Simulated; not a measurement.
# BrI3GaCu, a composed functional: a self-consistent calculation at fixed positions

Program: an electronic-structure code (development build), plane waves with its own PAW datasets. The cell is a crystal's, with a point defect. It was generated, and needn't be a real material.

## Input

Lengths are in Å, energies in eV and positions fractional. Keys for the starting density, mixing and convergence are left out.

```yaml
crystal:
  lattice:
    - [0.020702, 6.006272, 0.09911]
    - [6.210372, 0.020702, -0.046543]
    - [3.159236, 2.920432, -5.603663]
  atoms:
    - { symbol: Br, position: [0.639601, 0.665747, 0.239683] }
    - { symbol: I, position: [0.372637, 0.900414, 0.765509] }
    - { symbol: I, position: [0.090317, 0.192193, 0.243721] }
    - { symbol: I, position: [0.858925, 0.33996, 0.742996] }
    - { symbol: Ga, position: [0.71812, 0.280834, 0.512073] }
    - { symbol: Cu, position: [0.497174, 0.540836, 0.99135] }
kpoints:
  mp_grid: { grid: [2, 2, 2], shift: [0, 0, 0] }
magnetization:
  spin_polarized: false
scf:
  occupations: { method: fermi_dirac }
hamiltonian:
  pseudopotentials: { kind: paw }
  xc:
    exchange: pbe
    correlation: pbe
    exx: { coeff: 0.175, omega: 0.218 }
basis:
  ecutwfc: 420
```

## Result

The hybrid ran on the mesh above. Its free energy and density were then corrected to a 4×4×3 mesh, by adding the change that a PBE run showed between the two meshes.

- Free energy: -35743.1048 eV per cell, -5957.1841 eV per atom (its zero depends on the PAW datasets)
- Valence electrons: 90
- k-points at the start of the run: 8
- Spin: not polarised

Electrons near each atom are the smooth valence density's integral over a sphere (radii in Å: Br 1.40, I 1.40, Ga 1.40, Cu 1.40). The spheres may overlap, only waves up to 11 Å⁻¹ are summed, and the values aren't ionic charges.

| Atom | Electrons |
|---|---|
| Br 1 | 6.08 |
| I 2 | 15.20 |
| I 3 | 15.17 |
| I 4 | 15.22 |
| Ga 5 | 12.33 |
| Cu 6 | 18.43 |

Long-wave Fourier components of the smooth valence density, as its integral over the cell times exp(-iG·r), in electrons:

| h k l | d, Å | Re | Im |
|---|---|---|---|
| 0 0 1 | 5.627 | 7.72 | 10.6 |
| 0 1 1 | 5.473 | -17.4 | 17.0 |
| 0 1 0 | 5.402 | -12.6 | -18.8 |
| 1 0 0 | 5.372 | -11.9 | 7.94 |
| 1 0 1 | 5.226 | -21.2 | -23.1 |
| 1 1 1 | 4.332 | 13.2 | 2.65 |
| 1 -1 0 | 4.301 | -4.44 | 8.23 |
| 1 -1 -1 | 3.475 | 15.8 | 42.8 |
| 1 1 0 | 3.454 | 23.1 | -39.9 |
| 1 1 2 | 3.411 | 26.1 | 31.9 |
| 1 -1 1 | 3.362 | 31.3 | -26.2 |
| 0 1 2 | 3.233 | -25.5 | 5.75 |
| 1 0 -1 | 3.230 | -9.31 | -1.83 |
| 0 1 -1 | 3.189 | -7.60 | 13.8 |

This state isn't known to be the ground state.
